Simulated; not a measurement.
# As2Ag4, PBE with spin-orbit coupling: a self-consistent calculation at fixed positions

Program: an electronic-structure code (development build), plane waves with its own PAW datasets. The cell is a known structure type with other elements put in, then strained and with its atoms displaced. It was generated, and needn't be a real material.

## Input

Lengths are in Å, energies in eV and positions fractional. Keys for the starting density, mixing and convergence are left out.

```yaml
crystal:
  lattice:
    - [4.062146, 0.020283, 0.007064]
    - [0.020283, 4.054247, 0.01161]
    - [0.01108, 0.018213, 6.411124]
  atoms:
    - { symbol: As, position: [0.966184, 0.509407, 0.708916] }
    - { symbol: As, position: [0.474001, 0.99465, 0.27212] }
    - { symbol: Ag, position: [9.2e-05, 0.990079, 0.990498] }
    - { symbol: Ag, position: [0.477848, 0.492321, 0.028094] }
    - { symbol: Ag, position: [0.001242, 0.536986, 0.30307] }
    - { symbol: Ag, position: [0.485523, 0.011118, 0.714047] }
kpoints:
  mp_grid: { grid: [5, 5, 3], shift: [0.5, 0.0, 0.5] }
magnetization:
  noncollinear: true
  spin_orbit: true
scf:
  occupations: { method: fermi_dirac, width: 0.069 }
hamiltonian:
  pseudopotentials: { kind: paw_fr }
  xc: pbe
basis:
  ecutwfc: 420
```

## Result

- Free energy: -40082.5936 eV per cell, -6680.4323 eV per atom (its zero depends on the PAW datasets)
- Energy extrapolated to zero smearing: -40082.5718 eV per cell
- Valence electrons: 106
- k-points at the start of the run: 38
- Spin: spinor wavefunctions, with every site's spin moment under 0.01 μB

Electrons near each atom are the smooth valence density's integral over a sphere (radii in Å: As 1.40, Ag 1.40). The spheres may overlap, only waves up to 11 Å⁻¹ are summed, and the values aren't ionic charges.

| Atom | Electrons |
|---|---|
| As 1 | 13.97 |
| As 2 | 14.07 |
| Ag 3 | 18.31 |
| Ag 4 | 18.33 |
| Ag 5 | 18.19 |
| Ag 6 | 18.11 |

Long-wave Fourier components of the smooth valence density, as its integral over the cell times exp(-iG·r), in electrons:

| h k l | d, Å | Re | Im |
|---|---|---|---|
| 0 0 1 | 6.411 | 19.2 | -1.80 |
| 1 0 0 | 4.062 | 0.10 | -3.00 |
| 0 1 0 | 4.054 | 0.37 | 3.71 |
| 1 0 1 | 3.437 | -5.53 | -4.18 |
| 0 1 1 | 3.435 | 6.27 | 7.23 |
| 1 0 -1 | 3.426 | 0.85 | 0.33 |
| 0 1 -1 | 3.418 | -0.76 | -8.87 |
| 0 0 2 | 3.205 | -15.9 | -2.87 |
| 1 1 0 | 2.884 | -19.1 | 2.32 |
| 1 -1 0 | 2.855 | -18.6 | -8.17 |
| 1 1 1 | 2.636 | 34.7 | 0.76 |
| 1 1 -1 | 2.624 | 29.1 | 4.32 |
| 1 -1 -1 | 2.610 | 31.0 | 3.59 |
| 1 -1 1 | 2.607 | 32.5 | 0.98 |

This state isn't known to be the ground state.
